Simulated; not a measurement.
# Ni2ScGa, r2SCAN: a self-consistent calculation at fixed positions

Program: an electronic-structure code (development build), plane waves with its own PAW datasets. The cell is a crystal's, with a point defect. It was generated, and needn't be a real material.

## Input

Lengths are in Å, energies in eV and positions fractional. Keys for the starting density, mixing and convergence are left out.

```yaml
crystal:
  lattice:
    - [-0.006288, 3.109059, 3.106581]
    - [3.11807, -0.004498, 3.104791]
    - [3.111819, 3.101019, 0.001752]
  atoms:
    - { symbol: Ni, position: [0.28298, 0.273199, 0.265563] }
    - { symbol: Sc, position: [0.806117, 0.724386, 0.72203] }
    - { symbol: Ni, position: [0.459951, 0.428118, 0.564853] }
    - { symbol: Ga, position: [0.00506, 0.068062, 0.034655] }
kpoints:
  mp_grid: { grid: [5, 5, 5], shift: [0.0, 0.5, 0.5] }
magnetization:
  spin_polarized: false
scf:
  occupations: { method: methfessel_paxton, width: 0.1959 }
  lower_state_search: "off"
hamiltonian:
  pseudopotentials: { kind: paw }
  xc: r2scan
basis:
  ecutwfc: 500
```

## Result

- Free energy: -17621.6922 eV per cell, -4405.4230 eV per atom (its zero depends on the PAW datasets)
- Energy extrapolated to zero smearing: -17621.6920 eV per cell
- Valence electrons: 60
- k-points at the start of the run: 63
- Spin: not polarised

Electrons near each atom are the smooth valence density's integral over a sphere (radii in Å: Ni 1.38, Sc 1.40, Ga 1.40). The spheres may overlap, only waves up to 11 Å⁻¹ are summed, and the values aren't ionic charges.

| Atom | Electrons |
|---|---|
| Ni 1 | 17.61 |
| Sc 2 | 9.81 |
| Ni 3 | 17.79 |
| Ga 4 | 12.32 |

Long-wave Fourier components of the smooth valence density, as the integral over the cell of the density times exp(-iG·r), in electrons:

| h k l | d, Å | Re | Im |
|---|---|---|---|
| 1 0 0 | 3.597 | -4.83 | -11.6 |
| 0 1 0 | 3.595 | -7.54 | -18.0 |
| 1 1 1 | 3.588 | -0.01 | -4.55 |
| 0 0 1 | 3.585 | -6.54 | -3.83 |
| 0 1 1 | 3.118 | 1.70 | -3.82 |
| 1 0 1 | 3.107 | 3.09 | 0.87 |
| 1 1 0 | 3.105 | -0.53 | 11.0 |
| 1 -1 0 | 2.205 | 33.1 | -2.27 |
| 1 0 -1 | 2.200 | 31.3 | 4.78 |
| 1 2 1 | 2.200 | 25.4 | -4.62 |
| 2 1 1 | 2.198 | 28.4 | -7.47 |
| 1 1 2 | 2.197 | 30.0 | -12.2 |
| 0 1 -1 | 2.195 | 30.4 | 6.40 |
| 1 -1 -1 | 1.881 | -7.03 | 8.80 |

This state isn't known to be the ground state. Spin polarisation was switched off, and a magnetic state may lie much lower.
